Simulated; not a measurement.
# As4H12, r2SCAN: a self-consistent calculation at fixed positions

Program: an electronic-structure code (development build), plane waves with its own PAW datasets. The cell is a slab in vacuum. It was generated, and needn't be a real material.

## Input

Lengths are in Å, energies in eV and positions fractional. Keys for the starting density, mixing and convergence are left out.

```yaml
crystal:
  lattice:
    - [6.528669, 0.0, 0.0]
    - [-0.067748, -6.495042, 0.0]
    - [0.0, 0.0, 22.34188006]
  atoms:
    - { symbol: As, position: [0.249834, 0.252374, 0.54431418] }
    - { symbol: As, position: [0.267203, 0.750513, 0.39427097] }
    - { symbol: As, position: [0.747967, 0.235574, 0.3974863] }
    - { symbol: As, position: [0.746515, 0.7566, 0.5432892] }
    - { symbol: H, position: [0.191634, 0.993787, 0.61172778] }
    - { symbol: H, position: [0.017242, 0.484842, 0.38045142] }
    - { symbol: H, position: [0.845286, 0.001396, 0.61439222] }
    - { symbol: H, position: [0.016463, 0.487288, 0.56728108] }
    - { symbol: H, position: [0.013704, 0.501439, 0.52317309] }
    - { symbol: H, position: [0.500255, 0.690598, 0.47008271] }
    - { symbol: H, position: [0.004661, 0.500875, 0.41235413] }
    - { symbol: H, position: [0.496057, 0.311434, 0.4711165] }
    - { symbol: H, position: [0.328071, 0.994171, 0.61954858] }
    - { symbol: H, position: [0.492148, 0.181735, 0.46722625] }
    - { symbol: H, position: [0.687724, 0.998168, 0.61308959] }
    - { symbol: H, position: [0.501267, 0.825401, 0.4681996] }
kpoints:
  mp_grid: { grid: [3, 3, 1], shift: [0.0, 0.5, 0.0] }
magnetization:
  spin_polarized: false
scf:
  occupations: { method: fermi_dirac, width: 0.0127 }
  lower_state_search: "off"
hamiltonian:
  pseudopotentials: { kind: paw }
  xc: r2scan
efield:
  axis: 3
  dipole_correction: true
  amplitude: -0.123
basis:
  ecutwfc: 500
```

## Result

- Free energy: -19631.8560 eV per cell, -1226.9910 eV per atom (its zero depends on the PAW datasets)
- Energy extrapolated to zero smearing: -19631.8515 eV per cell
- Valence electrons: 72
- k-points at the start of the run: 5
- Spin: not polarised

Electrons near each atom are the smooth valence density's integral over a sphere (radii in Å: As 1.40, H 0.66). The spheres may overlap, only waves up to 11 Å⁻¹ are summed, and the values aren't ionic charges.

| Atom | Electrons |
|---|---|
| As 1 | 13.54 |
| As 2 | 13.48 |
| As 3 | 13.47 |
| As 4 | 13.52 |
| H 5 | 0.65 |
| H 6 | 0.79 |
| H 7 | 0.57 |
| H 8 | 0.58 |
| H 9 | 0.59 |
| H 10 | 0.65 |
| H 11 | 0.78 |
| H 12 | 0.67 |
| H 13 | 0.65 |
| H 14 | 0.67 |
| H 15 | 0.58 |
| H 16 | 0.65 |

Long-wave Fourier components of the smooth valence density, as its integral over the cell times exp(-iG·r), in electrons:

| h k l | d, Å | Re | Im |
|---|---|---|---|
| 0 0 1 | 22.342 | -62.5 | -8.79 |
| 0 0 2 | 11.171 | 38.3 | 11.2 |
| 0 0 3 | 7.447 | -9.71 | -4.52 |
| 1 0 0 | 6.528 | -1.94 | -0.37 |
| 0 1 0 | 6.495 | 1.75 | -0.04 |
| 1 0 1 | 6.266 | 1.84 | 1.20 |
| 1 0 -1 | 6.266 | 1.91 | -0.95 |
| 0 1 1 | 6.237 | -0.83 | 2.28 |
| 0 1 -1 | 6.237 | -1.31 | -1.90 |
| 1 0 2 | 5.636 | -1.85 | -1.54 |
| 1 0 -2 | 5.636 | -1.59 | 2.39 |
| 0 1 2 | 5.615 | -0.74 | -3.37 |
| 0 1 -2 | 5.615 | -0.33 | 2.44 |
| 0 0 4 | 5.585 | -12.3 | -9.23 |

This state isn't known to be the ground state.
